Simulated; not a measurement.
# LaBAl2Ru2, PBEsol: a self-consistent calculation at fixed positions

Program: an electronic-structure code (development build), plane waves with its own PAW datasets. The cell is strained, with displaced atoms. It was generated, and needn't be a real material.

## Input

Lengths are in Å, energies in eV and positions fractional. Keys for the starting density, mixing and convergence are left out.

```yaml
crystal:
  lattice:
    - [4.32328, 0.018686, 0.03776]
    - [0.018686, 4.322741, 0.03222]
    - [0.05077, 0.043321, 5.574602]
  atoms:
    - { symbol: La, position: [0.038816, 0.000835, 0.50858] }
    - { symbol: B, position: [0.011672, 0.933714, 0.043278] }
    - { symbol: Al, position: [0.521448, 0.490529, 0.268158] }
    - { symbol: Al, position: [0.56237, 0.526629, 0.774121] }
    - { symbol: Ru, position: [0.986478, 0.496094, 0.974703] }
    - { symbol: Ru, position: [0.498978, 0.986329, 0.051155] }
kpoints:
  mp_grid: { grid: [4, 4, 3], shift: [0.0, 0.5, 0.5] }
magnetization:
  spin_polarized: false
scf:
  occupations: { method: fermi_dirac }
  lower_state_search: "off"
hamiltonian:
  pseudopotentials: { kind: paw }
  xc: pbesol
basis:
  ecutwfc: 420
```

## Result

- Free energy: -18998.0577 eV per cell, -3166.3429 eV per atom (its zero depends on the PAW datasets)
- Energy extrapolated to zero smearing: -18998.0121 eV per cell
- Valence electrons: 52
- k-points at the start of the run: 24
- Spin: not polarised

Electrons near each atom are the smooth valence density's integral over a sphere (radii in Å: La 1.40, B 1.15, Al 1.40, Ru 1.40). The spheres may overlap, only waves up to 11 Å⁻¹ are summed, and the values aren't ionic charges.

| Atom | Electrons |
|---|---|
| La 1 | 8.23 |
| B 2 | 3.06 |
| Al 3 | 2.36 |
| Al 4 | 2.62 |
| Ru 5 | 15.50 |
| Ru 6 | 15.36 |

Long-wave Fourier components of the smooth valence density, as its integral over the cell times exp(-iG·r), in electrons:

| h k l | d, Å | Re | Im |
|---|---|---|---|
| 0 0 1 | 5.574 | 21.0 | -2.39 |
| 1 0 0 | 4.323 | 5.63 | 0.01 |
| 0 1 0 | 4.322 | 5.55 | 1.74 |
| 1 0 1 | 3.446 | -3.24 | 7.08 |
| 0 1 1 | 3.441 | -3.69 | -3.99 |
| 0 1 -1 | 3.391 | -4.26 | 6.62 |
| 1 0 -1 | 3.387 | -2.42 | -3.07 |
| 1 1 0 | 3.069 | -13.3 | -2.94 |
| 1 -1 0 | 3.044 | -13.3 | -1.80 |
| 0 0 2 | 2.787 | 19.3 | -3.33 |
| 1 1 1 | 2.716 | -18.8 | 0.62 |
| 1 -1 1 | 2.673 | -18.5 | 1.52 |
| 1 -1 -1 | 2.669 | -19.0 | -0.97 |
| 1 1 -1 | 2.663 | -18.7 | -1.77 |

This state isn't known to be the ground state.
